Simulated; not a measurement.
# C2Cl6F6Si2, a composed functional: a self-consistent calculation at fixed positions

Program: an electronic-structure code (development build), plane waves with its own PAW datasets. The cell is disordered. It was generated, and needn't be a real material.

## Input

Lengths are in Å, energies in eV and positions fractional. Keys for the starting density, mixing and convergence are left out.

```yaml
crystal:
  lattice:
    - [6.778205, 0.361784, 0.658448]
    - [0.619983, 7.281692, -0.252468]
    - [-0.784922, -0.126868, 7.292716]
  atoms:
    - { symbol: C, position: [0.131077, 0.406924, 0.678957] }
    - { symbol: C, position: [0.065655, 0.329815, 0.019378] }
    - { symbol: Cl, position: [0.502364, 0.282091, 0.52183] }
    - { symbol: Cl, position: [0.431476, 0.800604, 0.850606] }
    - { symbol: Cl, position: [0.702329, 0.434351, 0.854822] }
    - { symbol: Cl, position: [0.94707, 0.235815, 0.372898] }
    - { symbol: F, position: [0.07472, 0.008339, 0.89408] }
    - { symbol: F, position: [0.070339, 0.69163, 0.874575] }
    - { symbol: Cl, position: [0.064242, 0.677256, 0.222522] }
    - { symbol: Cl, position: [0.452037, 0.184748, 0.110537] }
    - { symbol: Si, position: [0.833216, 0.722463, 0.586639] }
    - { symbol: Si, position: [0.581829, 0.580256, 0.247576] }
    - { symbol: F, position: [0.76522, 0.929797, 0.980714] }
    - { symbol: F, position: [0.293444, 0.653471, 0.524319] }
    - { symbol: F, position: [0.610546, 0.947902, 0.354311] }
    - { symbol: F, position: [0.799694, 0.088795, 0.7097] }
kpoints:
  mp_grid: { grid: [3, 3, 3], shift: [0.5, 0.5, 0.0] }
magnetization:
  spin_polarized: false
scf:
  occupations: { method: fermi_dirac, width: 0.0135 }
  lower_state_search: "off"
hamiltonian:
  pseudopotentials: { kind: paw }
  xc:
    exchange: { pbe: { weight: 1.0, kappa: 0.637, mu: 0.2032 } }
    correlation: lda
basis:
  ecutwfc: 420
```

## Result

- Free energy: -13219.3789 eV per cell, -826.2112 eV per atom (its zero depends on the PAW datasets)
- Energy extrapolated to zero smearing: -13219.3730 eV per cell
- Valence electrons: 100
- k-points at the start of the run: 14
- Spin: not polarised

Electrons near each atom are the smooth valence density's integral over a sphere (radii in Å: C 1.06, Cl 1.28, F 0.96, Si 1.40). The spheres may overlap, only waves up to 11 Å⁻¹ are summed, and the values aren't ionic charges.

| Atom | Electrons |
|---|---|
| C 1 | 2.74 |
| C 2 | 2.73 |
| Cl 3 | 5.86 |
| Cl 4 | 5.81 |
| Cl 5 | 5.95 |
| Cl 6 | 5.90 |
| F 7 | 6.40 |
| F 8 | 6.47 |
| Cl 9 | 5.92 |
| Cl 10 | 5.87 |
| Si 11 | 2.20 |
| Si 12 | 2.21 |
| F 13 | 6.41 |
| F 14 | 6.49 |
| F 15 | 6.51 |
| F 16 | 6.44 |

Long-wave Fourier components of the smooth valence density, as its integral over the cell times exp(-iG·r), in electrons:

| h k l | d, Å | Re | Im |
|---|---|---|---|
| 0 0 1 | 7.322 | 6.60 | 9.48 |
| 0 1 0 | 7.234 | 6.69 | 3.31 |
| 1 0 0 | 6.758 | 4.37 | 6.01 |
| 0 1 -1 | 5.307 | 10.8 | 4.78 |
| 1 1 0 | 5.304 | 6.34 | 16.2 |
| 0 1 1 | 4.999 | 4.56 | 5.42 |
| 1 0 -1 | 4.974 | 10.2 | -4.48 |
| 1 0 1 | 4.958 | 8.37 | 7.41 |
| 1 -1 0 | 4.639 | -10.7 | 9.53 |
| 1 1 -1 | 4.393 | -5.43 | -15.9 |
| 1 1 1 | 4.204 | -1.17 | 11.7 |
| 1 -1 1 | 3.985 | 5.27 | -8.69 |
| 1 -1 -1 | 3.857 | 7.45 | -11.9 |
| 0 0 2 | 3.661 | 4.58 | 16.3 |

This state isn't known to be the ground state.
